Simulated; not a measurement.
# Bi2O4Br2Sr, r2SCAN: a self-consistent calculation at fixed positions

Program: an electronic-structure code (development build), plane waves with its own PAW datasets. The cell is a crystal's, with a point defect. It was generated, and needn't be a real material.

## Input

Lengths are in Å, energies in eV and positions fractional. Keys for the starting density, mixing and convergence are left out.

```yaml
crystal:
  lattice:
    - [5.772319, -0.097442, -0.022088]
    - [2.994494, -6.438313, 0.00119]
    - [0.021622, 0.010772, -5.560917]
  atoms:
    - { symbol: Bi, position: [0.068158, 0.850456, 0.732845] }
    - { symbol: Bi, position: [0.93086, 0.152211, 0.229368] }
    - { symbol: O, position: [0.268639, 0.9802, 0.026196] }
    - { symbol: O, position: [0.75907, 0.004882, 0.501034] }
    - { symbol: O, position: [0.759098, 0.000638, 0.998847] }
    - { symbol: O, position: [0.228965, 0.01324, 0.479861] }
    - { symbol: Br, position: [0.738977, 0.522467, 0.781791] }
    - { symbol: Br, position: [0.276518, 0.496804, 0.249342] }
    - { symbol: Sr, position: [0.62603, 0.782402, 0.242317] }
kpoints:
  mp_grid: { grid: [4, 3, 3], shift: [0.0, 0.0, 0.5] }
magnetization:
  spin_polarized: false
scf:
  occupations: { method: fermi_dirac, width: 0.0937 }
  lower_state_search: "off"
hamiltonian:
  pseudopotentials: { kind: paw }
  xc: r2scan
basis:
  ecutwfc: 500
```

## Result

- Free energy: -36237.6405 eV per cell, -4026.4045 eV per atom (its zero depends on the PAW datasets)
- Energy extrapolated to zero smearing: -36237.5238 eV per cell
- Valence electrons: 78
- k-points at the start of the run: 19
- Spin: not polarised

Electrons near each atom are the smooth valence density's integral over a sphere (radii in Å: Bi 1.40, O 0.95, Br 1.40, Sr 1.40). The spheres may overlap, only waves up to 11 Å⁻¹ are summed, and the values aren't ionic charges.

| Atom | Electrons |
|---|---|
| Bi 1 | 12.70 |
| Bi 2 | 12.82 |
| O 3 | 5.61 |
| O 4 | 5.61 |
| O 5 | 5.61 |
| O 6 | 5.60 |
| Br 7 | 6.06 |
| Br 8 | 6.01 |
| Sr 9 | 8.12 |

Long-wave Fourier components of the smooth valence density, as its integral over the cell times exp(-iG·r), in electrons:

| h k l | d, Å | Re | Im |
|---|---|---|---|
| 0 1 0 | 6.387 | 27.5 | 8.35 |
| 0 0 1 | 5.561 | 1.72 | -9.04 |
| 1 1 0 | 5.326 | 15.5 | -4.10 |
| 1 0 0 | 5.193 | 15.1 | 5.27 |
| 0 1 -1 | 4.202 | 10.0 | 2.19 |
| 0 1 1 | 4.186 | -11.6 | -2.74 |
| 1 1 1 | 3.857 | -6.60 | 1.93 |
| 1 1 -1 | 3.836 | 5.67 | -6.11 |
| 1 0 1 | 3.812 | 1.31 | 6.48 |
| 1 0 -1 | 3.779 | -3.99 | -2.51 |
| 1 2 0 | 3.483 | 5.47 | -5.05 |
| 1 -1 0 | 3.372 | 7.75 | 4.63 |
| 0 2 0 | 3.193 | 14.7 | 1.35 |
| 1 2 1 | 2.954 | -25.6 | -1.94 |

This state isn't known to be the ground state.
